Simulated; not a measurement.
# Sr2Ag3S2O2, a composed functional: a self-consistent calculation at fixed positions

Program: an electronic-structure code (development build), plane waves with its own PAW datasets. The cell is a known structure type with other elements put in, then strained and with its atoms displaced. It was generated, and needn't be a real material.

## Input

Lengths are in Å, energies in eV and positions fractional. Keys for the starting density, mixing and convergence are left out.

```yaml
crystal:
  lattice:
    - [-0.069671, 4.140609, 0.040801]
    - [3.969217, -0.069671, -0.083455]
    - [2.143695, 1.940662, -9.370332]
  atoms:
    - { symbol: Sr, position: [0.574242, 0.579231, 0.809409] }
    - { symbol: Sr, position: [0.373556, 0.426586, 0.187418] }
    - { symbol: Ag, position: [0.01795, 0.024099, 0.99334] }
    - { symbol: S, position: [0.185979, 0.149551, 0.659006] }
    - { symbol: S, position: [0.853631, 0.831461, 0.331455] }
    - { symbol: Ag, position: [0.261278, 0.728469, 0.500572] }
    - { symbol: Ag, position: [0.739631, 0.220661, 0.506612] }
    - { symbol: O, position: [0.030419, 0.493231, 0.999484] }
    - { symbol: O, position: [0.4883, 0.012677, 0.009936] }
kpoints:
  mp_grid: { grid: [3, 3, 1], shift: [0, 0, 0] }
magnetization:
  spin_polarized: false
scf:
  occupations: { method: fermi_dirac }
hamiltonian:
  pseudopotentials: { kind: paw }
  xc: { preset: r2scan0, exx: 0.099 }
basis:
  ecutwfc: 500
```

## Result

The hybrid ran on the mesh above. Its free energy and density were then corrected to a 5×5×2 mesh, by adding the change that an r2SCAN run showed between the two meshes.

- Free energy: -32874.9827 eV per cell, -3652.7759 eV per atom (its zero depends on the PAW datasets)
- Valence electrons: 101
- k-points at the start of the run: 5
- Spin: not polarised

Electrons near each atom are the smooth valence density's integral over a sphere (radii in Å: Sr 1.40, Ag 1.40, S 1.32, O 0.95). The spheres may overlap, only waves up to 11 Å⁻¹ are summed, and the values aren't ionic charges.

| Atom | Electrons |
|---|---|
| Sr 1 | 8.03 |
| Sr 2 | 8.06 |
| Ag 3 | 18.67 |
| S 4 | 5.53 |
| S 5 | 5.45 |
| Ag 6 | 18.29 |
| Ag 7 | 18.27 |
| O 8 | 5.77 |
| O 9 | 5.71 |

Long-wave Fourier components of the smooth valence density, as its integral over the cell times exp(-iG·r), in electrons:

| h k l | d, Å | Re | Im |
|---|---|---|---|
| 0 0 1 | 9.342 | -5.33 | 1.09 |
| 0 0 2 | 4.671 | 44.3 | -1.21 |
| 1 0 0 | 4.056 | 6.73 | -5.21 |
| 1 0 1 | 4.024 | 9.66 | -4.31 |
| 0 1 1 | 3.912 | 8.56 | -2.22 |
| 0 1 0 | 3.846 | 8.60 | -2.25 |
| 1 0 -1 | 3.477 | 12.0 | -2.30 |
| 1 0 2 | 3.417 | 8.04 | -0.16 |
| 0 1 2 | 3.409 | 10.1 | -2.94 |
| 0 1 -1 | 3.284 | 6.78 | -3.30 |
| 0 0 3 | 3.114 | -7.05 | 2.85 |
| 1 -1 0 | 2.913 | -7.23 | 5.53 |
| 1 1 1 | 2.816 | -7.68 | -3.78 |
| 1 -1 -1 | 2.816 | 26.8 | -2.43 |

This state isn't known to be the ground state.
